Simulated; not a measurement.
# FeNi2S4, PBE +U: a self-consistent calculation at fixed positions

Program: an electronic-structure code (development build), plane waves with its own PAW datasets. The cell is a known structure type with other elements put in, at an estimated volume. It was generated, and needn't be a real material.

## Input

Lengths are in Å, energies in eV and positions fractional. Keys for the starting density, mixing and convergence are left out.

```yaml
crystal:
  lattice:
    - [3.538881, 0.0, 0.0]
    - [-1.76944, 3.064764, 0.0]
    - [0.0, 0.0, 11.676176]
  atoms:
    - { symbol: Fe, position: [0.0, 0.0, 0.5], spin: 4.0 }
    - { symbol: Ni, position: [0.3333, 0.6667, 0.2092], spin: -2.0 }
    - { symbol: Ni, position: [0.6667, 0.3333, 0.7908], spin: 2.0 }
    - { symbol: S, position: [0.3333, 0.6667, 0.8694] }
    - { symbol: S, position: [0.6667, 0.3333, 0.1306] }
    - { symbol: S, position: [0.3333, 0.6667, 0.3927] }
    - { symbol: S, position: [0.6667, 0.3333, 0.6073] }
kpoints:
  mp_grid: { grid: [6, 6, 2], shift: [0.0, 0.0, 0.5] }
magnetization:
  spin_polarized: true
scf:
  occupations: { method: fermi_dirac }
hamiltonian:
  pseudopotentials: { kind: paw }
  xc: pbe
  hubbard:
    projectors: all-electron-ortho-atomic
    sites:
      - { species: Fe, l: d, u_eff: 4.88 }
      - { species: Ni, l: d, u_eff: 6.94 }
      - { species: S, l: p, u_eff: 0.0 }
    v: [{ species: [Fe, S], l: [d, p], v: 0.67, r_cut: 2.876 }]
total_charge: -1
basis:
  ecutwfc: 420
```

## Result

- Free energy: -19754.0377 eV per cell, -2822.0054 eV per atom (its zero depends on the PAW datasets)
- Energy extrapolated to zero smearing: -19753.9696 eV per cell
- Valence electrons: 77
- k-points at the start of the run: 36 (the crystal's symmetry wasn't imposed)
- Spin: collinear
- Total spin moment of the cell: about 2.7 μB

Electrons near each atom are the smooth valence density's integral over a sphere (radii in Å: Fe 1.40, Ni 1.38, S 1.32). The spheres may overlap, only waves up to 11 Å⁻¹ are summed, and the values aren't ionic charges. The spin moments are the program's own, from other spheres that don't overlap.

| Atom | Electrons | Spin moment, μB |
|---|---|---|
| Fe 1 | 15.65 | 3.09 |
| Ni 2 | 18.00 | -1.05 |
| Ni 3 | 18.01 | 0.89 |
| S 4 | 5.43 | -0.02 |
| S 5 | 5.44 | -0.13 |
| S 6 | 5.58 | -0.07 |
| S 7 | 5.58 | -0.05 |

Long-wave Fourier components of the smooth valence density, as its integral over the cell times exp(-iG·r), in electrons:

| h k l | d, Å | Re | Im |
|---|---|---|---|
| 0 0 1 | 11.676 | -7.71 | 0.00 |
| 0 0 2 | 5.838 | -13.0 | 0.00 |
| 0 0 3 | 3.892 | -36.2 | 0.00 |
| 0 1 0 | 3.065 | -7.70 | -0.12 |
| 1 0 0 | 3.065 | -7.73 | 0.01 |
| 1 -1 0 | 3.065 | -7.70 | 0.09 |
| 0 1 1 | 2.964 | 7.74 | 0.00 |
| 0 1 -1 | 2.964 | -36.6 | -0.05 |
| 1 0 1 | 2.964 | -36.5 | 0.00 |
| 1 0 -1 | 2.964 | 7.66 | 0.01 |
| 1 -1 1 | 2.964 | 7.74 | -0.01 |
| 1 -1 -1 | 2.964 | -36.7 | 0.05 |
| 0 0 4 | 2.919 | 15.7 | 0.00 |
| 0 1 2 | 2.714 | 25.2 | 0.07 |

A later search on this cell and these settings reached a state 5.6 meV per atom lower, so the state above isn't the ground state.
